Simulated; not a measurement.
# B8Ag4, a composed functional: a self-consistent calculation at fixed positions

Program: an electronic-structure code (development build), plane waves with its own PAW datasets. The cell is a slab in vacuum. It was generated, and needn't be a real material.

## Input

Lengths are in Å, energies in eV and positions fractional. Keys for the starting density, mixing and convergence are left out.

```yaml
crystal:
  lattice:
    - [3.024596, 0.0, 0.0]
    - [-1.510462, -4.183098, 0.0]
    - [0.0, 0.0, 25.16144516]
  atoms:
    - { symbol: B, position: [0.249475, 0.604701, 0.3533545] }
    - { symbol: B, position: [0.971353, 0.002298, 0.44118969] }
    - { symbol: B, position: [0.665622, 0.398663, 0.51835384] }
    - { symbol: B, position: [0.405758, 0.811229, 0.60435313] }
    - { symbol: B, position: [0.455615, 0.89244, 0.41539156] }
    - { symbol: B, position: [0.124551, 0.280094, 0.49046549] }
    - { symbol: B, position: [0.808628, 0.684243, 0.57570457] }
    - { symbol: B, position: [0.438936, 0.096604, 0.66218157] }
    - { symbol: Ag, position: [0.995996, 0.037041, 0.33781843] }
    - { symbol: Ag, position: [0.669881, 0.416682, 0.41948951] }
    - { symbol: Ag, position: [0.334275, 0.815616, 0.50649782] }
    - { symbol: Ag, position: [0.015992, 0.257718, 0.59077187] }
kpoints:
  mp_grid: { grid: [6, 4, 1], shift: [0.5, 0.5, 0.0] }
magnetization:
  spin_polarized: false
scf:
  occupations: { method: fermi_dirac }
  lower_state_search: "off"
hamiltonian:
  pseudopotentials: { kind: paw }
  xc: { exchange: { rpbe: 0.35, rpw86: 0.65 }, correlation: lda }
efield:
  axis: 3
  dipole_correction: true
  amplitude: 0.191
basis:
  ecutwfc: 420
```

## Result

- Free energy: -31985.4930 eV per cell, -2665.4578 eV per atom (its zero depends on the PAW datasets)
- Energy extrapolated to zero smearing: -31985.4017 eV per cell
- Valence electrons: 100
- k-points at the start of the run: 12
- Spin: not polarised

Electrons near each atom are the smooth valence density's integral over a sphere (radii in Å: B 1.15, Ag 1.40). The spheres may overlap, only waves up to 11 Å⁻¹ are summed, and the values aren't ionic charges.

| Atom | Electrons |
|---|---|
| B 1 | 2.57 |
| B 2 | 3.54 |
| B 3 | 3.36 |
| B 4 | 3.16 |
| B 5 | 3.35 |
| B 6 | 3.47 |
| B 7 | 3.29 |
| B 8 | 2.25 |
| Ag 9 | 18.11 |
| Ag 10 | 18.49 |
| Ag 11 | 18.60 |
| Ag 12 | 18.44 |

Long-wave Fourier components of the smooth valence density, as its integral over the cell times exp(-iG·r), in electrons:

| h k l | d, Å | Re | Im |
|---|---|---|---|
| 0 0 1 | 25.161 | -80.7 | -13.4 |
| 0 0 2 | 12.581 | 37.0 | 13.1 |
| 0 0 3 | 8.387 | 1.09 | 0.22 |
| 0 0 4 | 6.290 | -14.8 | -12.9 |
| 0 0 5 | 5.032 | 8.63 | 12.4 |
| 0 0 6 | 4.194 | 0.20 | 0.41 |
| 0 1 0 | 4.183 | 8.44 | -10.4 |
| 0 1 1 | 4.127 | -1.22 | 0.74 |
| 0 1 -1 | 4.127 | -4.17 | 11.5 |
| 0 1 2 | 3.969 | -10.7 | 6.50 |
| 0 1 -2 | 3.969 | -4.96 | 1.77 |
| 0 1 3 | 3.743 | 13.6 | -6.48 |
| 0 1 -3 | 3.743 | 6.70 | -22.8 |
| 0 0 7 | 3.595 | -1.19 | -12.4 |

This state isn't known to be the ground state.
